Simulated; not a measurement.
# O8Ba4Zr2, a composed functional: a self-consistent calculation at fixed positions

Program: an electronic-structure code (development build), plane waves with its own PAW datasets. The cell is a slab in vacuum. It was generated, and needn't be a real material.

## Input

Lengths are in Å, energies in eV and positions fractional. Keys for the starting density, mixing and convergence are left out.

```yaml
crystal:
  lattice:
    - [4.328701, 0.0, 0.0]
    - [2.05151, -7.242348, 0.0]
    - [0.0, 0.0, 16.220793]
  atoms:
    - { symbol: O, position: [0.074882, 0.824857, 0.230872] }
    - { symbol: O, position: [0.989343, 0.965305, 0.47695] }
    - { symbol: O, position: [0.789025, 0.431284, 0.138683] }
    - { symbol: O, position: [0.696088, 0.581438, 0.399157] }
    - { symbol: Ba, position: [0.363821, 0.33137, 0.029407] }
    - { symbol: Ba, position: [0.285948, 0.462962, 0.266363] }
    - { symbol: Ba, position: [0.669465, 0.730663, 0.082125] }
    - { symbol: Ba, position: [0.544408, 0.935875, 0.369457] }
    - { symbol: Zr, position: [0.945218, 0.115958, 0.189088] }
    - { symbol: Zr, position: [0.857086, 0.29318, 0.44665] }
    - { symbol: O, position: [0.425069, 0.143907, 0.19085] }
    - { symbol: O, position: [0.371143, 0.298391, 0.451959] }
    - { symbol: O, position: [0.976077, 0.046592, 0.058624] }
    - { symbol: O, position: [0.864007, 0.227187, 0.313638] }
kpoints:
  mp_grid: { grid: [4, 3, 1], shift: [0.5, 0.5, 0.0] }
magnetization:
  spin_polarized: false
scf:
  occupations: { method: fermi_dirac, width: 0.0121 }
  lower_state_search: "off"
hamiltonian:
  pseudopotentials: { kind: paw }
  xc:
    exchange: { pbe: { weight: 1.0, kappa: 0.606, mu: 0.2751 } }
    correlation: lda
basis:
  ecutwfc: 420
```

## Result

- Free energy: -37387.3613 eV per cell, -2670.5258 eV per atom (its zero depends on the PAW datasets)
- Energy extrapolated to zero smearing: -37387.3566 eV per cell
- Valence electrons: 112
- k-points at the start of the run: 6
- Spin: not polarised

Electrons near each atom are the smooth valence density's integral over a sphere (radii in Å: O 0.95, Ba 1.40, Zr 1.40). The spheres may overlap, only waves up to 11 Å⁻¹ are summed, and the values aren't ionic charges.

| Atom | Electrons |
|---|---|
| O 1 | 5.57 |
| O 2 | 5.45 |
| O 3 | 5.65 |
| O 4 | 5.54 |
| Ba 5 | 7.33 |
| Ba 6 | 7.38 |
| Ba 7 | 7.39 |
| Ba 8 | 7.36 |
| Zr 9 | 10.00 |
| Zr 10 | 9.84 |
| O 11 | 5.72 |
| O 12 | 5.64 |
| O 13 | 5.57 |
| O 14 | 5.69 |

Long-wave Fourier components of the smooth valence density, as its integral over the cell times exp(-iG·r), in electrons:

| h k l | d, Å | Re | Im |
|---|---|---|---|
| 0 0 1 | 16.221 | -3.21 | -67.5 |
| 0 0 2 | 8.110 | 5.39 | -1.30 |
| 0 1 0 | 7.242 | 6.16 | -24.8 |
| 0 1 1 | 6.613 | -13.0 | -0.18 |
| 0 1 -1 | 6.613 | 13.1 | 8.81 |
| 0 0 3 | 5.407 | -10.9 | -22.5 |
| 0 1 2 | 5.402 | -1.06 | -8.71 |
| 0 1 -2 | 5.402 | -3.64 | 0.66 |
| 0 1 3 | 4.333 | -9.28 | 10.9 |
| 0 1 -3 | 4.333 | -2.92 | 4.07 |
| 1 0 0 | 4.165 | 9.67 | 12.2 |
| 1 1 0 | 4.129 | 12.2 | -5.04 |
| 0 0 4 | 4.055 | 5.57 | 13.8 |
| 1 0 1 | 4.034 | 6.35 | -10.7 |

This state isn't known to be the ground state.
